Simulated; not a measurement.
# Y2Ba2Cr4O10, PBE +U: a self-consistent calculation at fixed positions

Program: an electronic-structure code (development build), plane waves with its own PAW datasets. The cell is a known structure type with other elements put in, at an estimated volume. It was generated, and needn't be a real material.

## Input

Lengths are in Å, energies in eV and positions fractional. Keys for the starting density, mixing and convergence are left out.

```yaml
crystal:
  lattice:
    - [7.87338368, 0.0, 0.0]
    - [0.0, 3.91681466, 0.0]
    - [0.0, 0.0, 7.57172285]
  atoms:
    - { symbol: "Y", position: [0.0, 0.0, 0.5] }
    - { symbol: "Y", position: [0.5, 0.0, 0.5] }
    - { symbol: Ba, position: [0.0, 0.0, 0.0] }
    - { symbol: Ba, position: [0.5, 0.0, 0.0] }
    - { symbol: Cr, position: [0.25, 0.5, 0.26399], spin: 3.0 }
    - { symbol: Cr, position: [0.75, 0.5, 0.26399], spin: 3.0 }
    - { symbol: Cr, position: [0.25, 0.5, 0.73601], spin: 3.0 }
    - { symbol: Cr, position: [0.75, 0.5, 0.73601], spin: -3.0 }
    - { symbol: O, position: [0.25, 0.5, 0.0] }
    - { symbol: O, position: [0.75, 0.5, 0.0] }
    - { symbol: O, position: [0.25, 0.0, 0.3137] }
    - { symbol: O, position: [0.75, 0.0, 0.3137] }
    - { symbol: O, position: [0.25, 0.0, 0.6863] }
    - { symbol: O, position: [0.75, 0.0, 0.6863] }
    - { symbol: O, position: [0.0, 0.5, 0.3127] }
    - { symbol: O, position: [0.5, 0.5, 0.3127] }
    - { symbol: O, position: [0.0, 0.5, 0.6873] }
    - { symbol: O, position: [0.5, 0.5, 0.6873] }
kpoints:
  mp_grid: { grid: [3, 5, 3], shift: [0.5, 0.0, 0.5] }
magnetization:
  spin_polarized: true
scf:
  occupations: { method: fermi_dirac }
hamiltonian:
  pseudopotentials: { kind: paw }
  xc: pbe
  hubbard:
    projectors: all-electron-ortho-atomic
    sites: [{ species: Cr, l: d, u_eff: 2.51 }]
total_charge: -2
basis:
  ecutwfc: 420
```

## Result

- Free energy: -38769.6083 eV per cell, -2153.8671 eV per atom (its zero depends on the PAW datasets)
- Energy extrapolated to zero smearing: -38769.6070 eV per cell
- Valence electrons: 160
- k-points at the start of the run: 12
- Spin: collinear
- Total spin moment of the cell: about 0.0 μB

Electrons near each atom are the smooth valence density's integral over a sphere (radii in Å: Y 1.40, Ba 1.40, Cr 1.40, O 0.95). The spheres may overlap, only waves up to 11 Å⁻¹ are summed, and the values aren't ionic charges. The spin moments are the program's own, from other spheres that don't overlap.

| Atom | Electrons | Spin moment, μB |
|---|---|---|
| Y 1 | 8.96 | 0.00 |
| Y 2 | 8.96 | 0.00 |
| Ba 3 | 7.46 | 0.00 |
| Ba 4 | 7.46 | 0.00 |
| Cr 5 | 14.02 | -2.79 |
| Cr 6 | 14.02 | 2.79 |
| Cr 7 | 14.02 | 2.79 |
| Cr 8 | 14.02 | -2.79 |
| O 9 | 5.74 | 0.00 |
| O 10 | 5.74 | 0.00 |
| O 11 | 5.76 | -0.02 |
| O 12 | 5.76 | 0.02 |
| O 13 | 5.76 | 0.02 |
| O 14 | 5.76 | -0.02 |
| O 15 | 5.76 | 0.00 |
| O 16 | 5.76 | 0.00 |
| O 17 | 5.76 | 0.00 |
| O 18 | 5.76 | 0.00 |

Long-wave Fourier components of the smooth valence density, as its integral over the cell times exp(-iG·r), in electrons:

| h k l | d, Å | Re | Im |
|---|---|---|---|
| 0 0 1 | 7.572 | -13.5 | 0.00 |
| 2 0 0 | 3.937 | -30.0 | 0.00 |
| 0 1 0 | 3.917 | -30.0 | 0.00 |
| 0 0 2 | 3.786 | -37.1 | 0.00 |
| 2 0 1 | 3.493 | -9.65 | 0.00 |
| 2 0 -1 | 3.493 | -9.65 | 0.00 |
| 0 1 1 | 3.479 | -9.88 | 0.00 |
| 0 1 -1 | 3.479 | -9.88 | 0.00 |
| 2 1 0 | 2.777 | 25.4 | 0.00 |
| 2 -1 0 | 2.777 | 25.4 | 0.00 |
| 2 0 2 | 2.729 | 40.9 | 0.00 |
| 2 0 -2 | 2.729 | 40.9 | 0.00 |
| 0 1 2 | 2.722 | 41.2 | 0.00 |
| 0 1 -2 | 2.722 | 41.2 | 0.00 |

This state isn't known to be the ground state.
